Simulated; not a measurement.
# P8Pa6, r2SCAN: a self-consistent calculation at fixed positions

Program: an electronic-structure code (development build), plane waves with its own PAW datasets. The cell is strained, with displaced atoms. It was generated, and needn't be a real material.

## Input

Lengths are in Å, energies in eV and positions fractional. Keys for the starting density, mixing and convergence are left out.

```yaml
crystal:
  lattice:
    - [-4.12077, 4.053848, 4.016436]
    - [4.163943, -4.384617, 4.390378]
    - [3.98348, 4.247326, -4.347205]
  atoms:
    - { symbol: P, position: [0.176457, 0.175437, 0.174592] }
    - { symbol: P, position: [0.832157, 0.503736, 0.00848] }
    - { symbol: P, position: [0.499715, 0.003318, 0.335461] }
    - { symbol: P, position: [0.989908, 0.83244, 0.486983] }
    - { symbol: P, position: [0.326041, 0.503683, 0.000977] }
    - { symbol: P, position: [0.675825, 0.670461, 0.667373] }
    - { symbol: P, position: [0.989111, 0.325879, 0.496557] }
    - { symbol: P, position: [0.489832, 0.998658, 0.836539] }
    - { symbol: Pa, position: [0.267227, 0.632357, 0.392619] }
    - { symbol: Pa, position: [0.38069, 0.251081, 0.634755] }
    - { symbol: Pa, position: [0.759898, 0.873061, 0.127119] }
    - { symbol: Pa, position: [0.113345, 0.760032, 0.885043] }
    - { symbol: Pa, position: [0.615591, 0.370934, 0.241948] }
    - { symbol: Pa, position: [0.865003, 0.128253, 0.749713] }
kpoints:
  mp_grid: { grid: [3, 3, 3], shift: [0.0, 0.5, 0.5] }
magnetization:
  spin_polarized: false
scf:
  occupations: { method: fermi_dirac }
  lower_state_search: "off"
hamiltonian:
  pseudopotentials: { kind: paw }
  xc: r2scan
basis:
  ecutwfc: 500
```

## Result

- Free energy: -88037.0511 eV per cell, -6288.3608 eV per atom (its zero depends on the PAW datasets)
- Energy extrapolated to zero smearing: -88036.7612 eV per cell
- Valence electrons: 118
- k-points at the start of the run: 14
- Spin: not polarised

Electrons near each atom are the smooth valence density's integral over a sphere (radii in Å: P 1.39, Pa 1.40). The spheres may overlap, only waves up to 11 Å⁻¹ are summed, and the values aren't ionic charges.

| Atom | Electrons |
|---|---|
| P 1 | 4.86 |
| P 2 | 4.86 |
| P 3 | 4.81 |
| P 4 | 4.77 |
| P 5 | 4.78 |
| P 6 | 4.91 |
| P 7 | 4.73 |
| P 8 | 4.85 |
| Pa 9 | 9.73 |
| Pa 10 | 9.72 |
| Pa 11 | 9.74 |
| Pa 12 | 9.74 |
| Pa 13 | 9.75 |
| Pa 14 | 9.71 |

Long-wave Fourier components of the smooth valence density, as the integral over the cell of the density times exp(-iG·r), in electrons:

| h k l | d, Å | Re | Im |
|---|---|---|---|
| 0 1 -1 | 6.138 | -0.54 | -0.26 |
| 1 -1 0 | 5.903 | 1.25 | -1.56 |
| 0 1 0 | 5.867 | 0.87 | 0.05 |
| 1 0 -1 | 5.818 | 1.62 | 0.29 |
| 0 0 1 | 5.713 | 0.40 | -0.05 |
| 1 0 0 | 5.672 | -0.94 | 0.98 |
| 1 1 -1 | 4.193 | -0.47 | 1.33 |
| 1 -1 1 | 4.139 | 0.73 | -3.37 |
| 1 -1 -1 | 4.072 | 0.73 | -1.17 |
| 0 2 -1 | 3.524 | -4.73 | 13.4 |
| 1 -2 1 | 3.515 | -4.90 | -13.0 |
| 1 1 -2 | 3.461 | -3.27 | -12.2 |
| 1 -2 0 | 3.442 | 3.37 | 10.0 |
| 0 1 -2 | 3.424 | 4.22 | 13.2 |

This state isn't known to be the ground state.
